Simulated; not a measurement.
# Si4Ho2Cr4, PBE: a self-consistent calculation at fixed positions

Program: an electronic-structure code (development build), plane waves with its own PAW datasets. The cell is a slab in vacuum. It was generated, and needn't be a real material.

## Input

Lengths are in Å, energies in eV and positions fractional. Keys for the starting density, mixing and convergence are left out.

```yaml
crystal:
  lattice:
    - [5.876779, 0.0, 0.0]
    - [1.183381, 3.597106, 0.0]
    - [0.0, 0.0, 14.792137]
  atoms:
    - { symbol: Si, position: [0.440031, 0.270775, 0.217418] }
    - { symbol: Si, position: [0.67649, 0.149927, 0.459039] }
    - { symbol: Si, position: [0.787759, 0.594749, 0.028369] }
    - { symbol: Si, position: [0.034982, 0.469709, 0.272507] }
    - { symbol: Ho, position: [0.125703, 0.912674, 0.122295] }
    - { symbol: Ho, position: [0.354804, 0.807522, 0.367103] }
    - { symbol: Cr, position: [0.692613, 0.652442, 0.184528] }
    - { symbol: Cr, position: [0.907166, 0.5317, 0.425727] }
    - { symbol: Cr, position: [0.568181, 0.210475, 0.057859] }
    - { symbol: Cr, position: [0.793581, 0.103818, 0.305221] }
kpoints:
  mp_grid: { grid: [3, 5, 1], shift: [0.0, 0.0, 0.0] }
magnetization:
  spin_polarized: false
scf:
  occupations: { method: fermi_dirac }
  lower_state_search: "off"
hamiltonian:
  pseudopotentials: { kind: paw }
  xc: pbe
basis:
  ecutwfc: 420
```

## Result

- Free energy: -38685.7666 eV per cell, -3868.5767 eV per atom (its zero depends on the PAW datasets)
- Energy extrapolated to zero smearing: -38684.9245 eV per cell
- Valence electrons: 114
- k-points at the start of the run: 8
- Spin: not polarised

Electrons near each atom are the smooth valence density's integral over a sphere (radii in Å: Si 1.40, Ho 1.40, Cr 1.40). The spheres may overlap, only waves up to 11 Å⁻¹ are summed, and the values aren't ionic charges.

| Atom | Electrons |
|---|---|
| Si 1 | 3.86 |
| Si 2 | 3.49 |
| Si 3 | 3.54 |
| Si 4 | 3.97 |
| Ho 5 | 18.99 |
| Ho 6 | 19.01 |
| Cr 7 | 13.75 |
| Cr 8 | 13.46 |
| Cr 9 | 13.43 |
| Cr 10 | 13.80 |

Long-wave Fourier components of the smooth valence density, as its integral over the cell times exp(-iG·r), in electrons:

| h k l | d, Å | Re | Im |
|---|---|---|---|
| 0 0 1 | 14.792 | 2.67 | -75.1 |
| 0 0 2 | 7.396 | -3.08 | 0.57 |
| 1 0 0 | 5.582 | -0.75 | 12.0 |
| 1 0 1 | 5.223 | 1.76 | -0.56 |
| 1 0 -1 | 5.223 | -11.4 | 0.19 |
| 0 0 3 | 4.931 | 4.79 | -34.2 |
| 1 0 2 | 4.456 | -1.18 | -3.83 |
| 1 0 -2 | 4.456 | -0.67 | -0.81 |
| 0 0 4 | 3.698 | -26.8 | -3.72 |
| 1 0 3 | 3.696 | -23.1 | -3.13 |
| 1 0 -3 | 3.696 | -0.91 | 0.40 |
| 0 1 0 | 3.597 | 10.7 | 13.9 |
| 1 1 0 | 3.575 | 14.8 | -10.5 |
| 0 1 1 | 3.495 | 22.7 | -17.1 |

This state isn't known to be the ground state.
